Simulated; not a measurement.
# RbP3Zn4, a composed functional: a self-consistent calculation at fixed positions

Program: an electronic-structure code (development build), plane waves with its own PAW datasets. The cell is a known structure type with other elements put in, then strained and with its atoms displaced. It was generated, and needn't be a real material.

## Input

Lengths are in Å, energies in eV and positions fractional. Keys for the starting density, mixing and convergence are left out.

```yaml
crystal:
  lattice:
    - [4.055241, -0.060256, 0.016955]
    - [-0.060256, 4.043055, -0.033723]
    - [0.042882, -0.085293, 10.606804]
  atoms:
    - { symbol: Rb, position: [0.997855, 0.011064, 0.501842] }
    - { symbol: P, position: [0.495303, 0.493883, 0.280565] }
    - { symbol: P, position: [0.492775, 0.520538, 0.722932] }
    - { symbol: P, position: [0.995298, 0.006251, 0.003375] }
    - { symbol: Zn, position: [0.002815, 0.480943, 0.154636] }
    - { symbol: Zn, position: [0.504948, 0.993342, 0.152987] }
    - { symbol: Zn, position: [0.980807, 0.483212, 0.842165] }
    - { symbol: Zn, position: [0.500106, 0.997397, 0.846825] }
kpoints:
  mp_grid: { grid: [5, 5, 2], shift: [0.0, 0.0, 0.0] }
magnetization:
  spin_polarized: false
scf:
  occupations: { method: fermi_dirac }
  lower_state_search: "off"
hamiltonian:
  pseudopotentials: { kind: paw }
  xc: { exchange: r2scan, correlation: pbe }
basis:
  ecutwfc: 500
```

## Result

- Free energy: -18858.9000 eV per cell, -2357.3625 eV per atom (its zero depends on the PAW datasets)
- Energy extrapolated to zero smearing: -18858.8994 eV per cell
- Valence electrons: 72
- k-points at the start of the run: 26
- Spin: not polarised

Electrons near each atom are the smooth valence density's integral over a sphere (radii in Å: Rb 1.40, P 1.39, Zn 1.40). The spheres may overlap, only waves up to 11 Å⁻¹ are summed, and the values aren't ionic charges.

| Atom | Electrons |
|---|---|
| Rb 1 | 7.47 |
| P 2 | 4.58 |
| P 3 | 4.61 |
| P 4 | 4.69 |
| Zn 5 | 11.28 |
| Zn 6 | 11.27 |
| Zn 7 | 11.27 |
| Zn 8 | 11.28 |

Long-wave Fourier components of the smooth valence density, as its integral over the cell times exp(-iG·r), in electrons:

| h k l | d, Å | Re | Im |
|---|---|---|---|
| 0 0 1 | 10.605 | 20.8 | 0.14 |
| 0 0 2 | 5.303 | -11.9 | -0.32 |
| 1 0 0 | 4.054 | 2.43 | 1.24 |
| 0 1 0 | 4.041 | 2.61 | -1.85 |
| 0 1 -1 | 3.797 | -0.85 | -0.56 |
| 1 0 1 | 3.797 | -2.74 | 0.78 |
| 1 0 -1 | 3.777 | -1.12 | 0.71 |
| 0 1 1 | 3.756 | -1.58 | -0.74 |
| 0 0 3 | 3.535 | -35.4 | -0.64 |
| 0 1 -2 | 3.240 | 11.1 | 0.15 |
| 1 0 2 | 3.233 | 9.18 | -0.66 |
| 1 0 -2 | 3.208 | 10.8 | 0.27 |
| 0 1 2 | 3.189 | 11.2 | -0.16 |
| 1 -1 0 | 2.905 | -23.9 | 2.52 |

This state isn't known to be the ground state.
